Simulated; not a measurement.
# Ag2F6Rb2, PBEsol: a self-consistent calculation at fixed positions

Program: an electronic-structure code (development build), plane waves with its own PAW datasets. The cell is strained, with displaced atoms. It was generated, and needn't be a real material.

## Input

Lengths are in Å, energies in eV and positions fractional. Keys for the starting density, mixing and convergence are left out.

```yaml
crystal:
  lattice:
    - [-2.991609, 3.216392, 4.041551]
    - [3.288773, -3.157707, 4.220552]
    - [2.890866, 3.056964, -3.997503]
  atoms:
    - { symbol: Ag, position: [0.502247, 0.000886, 0.511571] }
    - { symbol: Ag, position: [0.987979, 0.48359, 0.482856] }
    - { symbol: F, position: [0.728102, 0.241233, 0.492372] }
    - { symbol: F, position: [0.237968, 0.749343, 0.493539] }
    - { symbol: Rb, position: [0.260531, 0.253807, 0.026422] }
    - { symbol: Rb, position: [0.741559, 0.735925, 0.983933] }
    - { symbol: F, position: [0.728306, 0.22818, 0.991514] }
    - { symbol: F, position: [0.241904, 0.296755, 0.498884] }
    - { symbol: F, position: [0.269171, 0.761982, 0.045871] }
    - { symbol: F, position: [0.77112, 0.711741, 0.512169] }
kpoints:
  mp_grid: { grid: [4, 4, 4], shift: [0.5, 0.0, 0.0] }
magnetization:
  spin_polarized: false
scf:
  occupations: { method: fermi_dirac, width: 0.0505 }
  lower_state_search: "off"
hamiltonian:
  pseudopotentials: { kind: paw }
  xc: pbesol
basis:
  ecutwfc: 420
```

## Result

- Free energy: -26282.4163 eV per cell, -2628.2416 eV per atom (its zero depends on the PAW datasets)
- Energy extrapolated to zero smearing: -26282.4081 eV per cell
- Valence electrons: 98
- k-points at the start of the run: 32
- Spin: not polarised

Electrons near each atom are the smooth valence density's integral over a sphere (radii in Å: Ag 1.40, F 0.96, Rb 1.40). The spheres may overlap, only waves up to 11 Å⁻¹ are summed, and the values aren't ionic charges.

| Atom | Electrons |
|---|---|
| Ag 1 | 18.25 |
| Ag 2 | 18.34 |
| F 3 | 6.70 |
| F 4 | 6.68 |
| Rb 5 | 7.46 |
| Rb 6 | 7.46 |
| F 7 | 6.68 |
| F 8 | 6.69 |
| F 9 | 6.66 |
| F 10 | 6.68 |

Long-wave Fourier components of the smooth valence density, as the integral over the cell of the density times exp(-iG·r), in electrons:

| h k l | d, Å | Re | Im |
|---|---|---|---|
| 0 1 0 | 5.118 | -2.39 | -1.59 |
| 1 0 0 | 5.030 | -1.72 | 1.30 |
| 0 1 -1 | 4.953 | 3.87 | -1.15 |
| 1 0 -1 | 4.775 | 1.18 | 1.53 |
| 1 -1 0 | 4.471 | -32.1 | -0.77 |
| 0 0 1 | 4.325 | -31.3 | -2.47 |
| 1 1 -1 | 4.123 | 30.4 | 1.58 |
| 1 -1 1 | 3.135 | 24.3 | 2.76 |
| 0 2 -1 | 3.095 | -24.6 | -4.89 |
| 1 -1 -1 | 3.083 | 23.5 | -1.84 |
| 1 1 0 | 3.081 | -23.1 | 0.45 |
| 2 0 -1 | 2.970 | -22.3 | -1.38 |
| 1 1 -2 | 2.896 | -21.6 | 1.57 |
| 1 -2 0 | 2.703 | -7.52 | -1.50 |

This state isn't known to be the ground state.
